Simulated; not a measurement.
# Ba3In2Cl2O5, LDA with spin-orbit coupling: a self-consistent calculation at fixed positions

Program: an electronic-structure code (development build), plane waves with its own PAW datasets. The cell matches entry 2002522 of the Crystallography Open Database, at 0.990 times its volume per atom.

## Input

Lengths are in Å, energies in eV and positions fractional. Keys for the starting density, mixing and convergence are left out.

```yaml
crystal:
  lattice:
    - [0.0, 4.222261, 0.0]
    - [4.222261, 0.0, 0.0]
    - [2.111131, 2.111131, -12.424367]
  atoms:
    - { symbol: Ba, position: [0.5, 0.5, 0.0] }
    - { symbol: Ba, position: [0.3386, 0.3386, 0.3228] }
    - { symbol: Ba, position: [0.6614, 0.6614, 0.6772] }
    - { symbol: In, position: [0.0822, 0.0822, 0.8356] }
    - { symbol: In, position: [0.9178, 0.9178, 0.1644] }
    - { symbol: Cl, position: [0.2053, 0.2053, 0.5894] }
    - { symbol: Cl, position: [0.7947, 0.7947, 0.4106] }
    - { symbol: O, position: [0.594, 0.094, 0.812] }
    - { symbol: O, position: [0.094, 0.594, 0.812] }
    - { symbol: O, position: [0.406, 0.906, 0.188] }
    - { symbol: O, position: [0.906, 0.406, 0.188] }
    - { symbol: O, position: [0.0, 0.0, 0.0] }
kpoints:
  mp_grid: { grid: [4, 4, 2], shift: [0.0, 0.0, 0.0] }
magnetization:
  noncollinear: true
  spin_orbit: true
scf:
  occupations: { method: methfessel_paxton, width: 0.2099 }
hamiltonian:
  pseudopotentials: { kind: paw_fr }
  xc: lda
basis:
  ecutwfc: 420
```

## Result

- Free energy: -33150.1040 eV per cell, -2762.5087 eV per atom (its zero depends on the PAW datasets)
- Energy extrapolated to zero smearing: -33150.1040 eV per cell
- Valence electrons: 100
- k-points at the start of the run: 14
- Spin: spinor wavefunctions, with every site's spin moment under 0.01 μB

Electrons near each atom are the smooth valence density's integral over a sphere (radii in Å: Ba 1.40, In 1.40, Cl 1.28, O 0.95). The spheres may overlap, only waves up to 11 Å⁻¹ are summed, and the values aren't ionic charges.

| Atom | Electrons |
|---|---|
| Ba 1 | 7.31 |
| Ba 2 | 7.40 |
| Ba 3 | 7.40 |
| In 4 | 11.81 |
| In 5 | 11.81 |
| Cl 6 | 6.21 |
| Cl 7 | 6.21 |
| O 8 | 5.63 |
| O 9 | 5.63 |
| O 10 | 5.63 |
| O 11 | 5.63 |
| O 12 | 5.67 |

Long-wave Fourier components of the smooth valence density, as its integral over the cell times exp(-iG·r), in electrons:

| h k l | d, Å | Re | Im |
|---|---|---|---|
| 0 0 1 | 12.424 | 17.4 | 0.00 |
| 0 0 2 | 6.212 | -17.6 | 0.00 |
| 0 1 0 | 4.163 | 13.1 | 0.00 |
| 0 1 1 | 4.163 | 13.1 | 0.00 |
| 1 0 0 | 4.163 | 13.1 | 0.00 |
| 1 0 1 | 4.163 | 13.1 | 0.00 |
| 0 0 3 | 4.141 | -15.7 | 0.00 |
| 0 1 2 | 3.762 | 3.58 | 0.00 |
| 0 1 -1 | 3.762 | 3.58 | 0.00 |
| 1 0 2 | 3.762 | 3.58 | 0.00 |
| 1 0 -1 | 3.762 | 3.58 | 0.00 |
| 0 1 3 | 3.218 | -7.62 | 0.00 |
| 0 1 -2 | 3.218 | -7.62 | 0.00 |
| 1 0 3 | 3.218 | -7.62 | 0.00 |

This state isn't known to be the ground state.
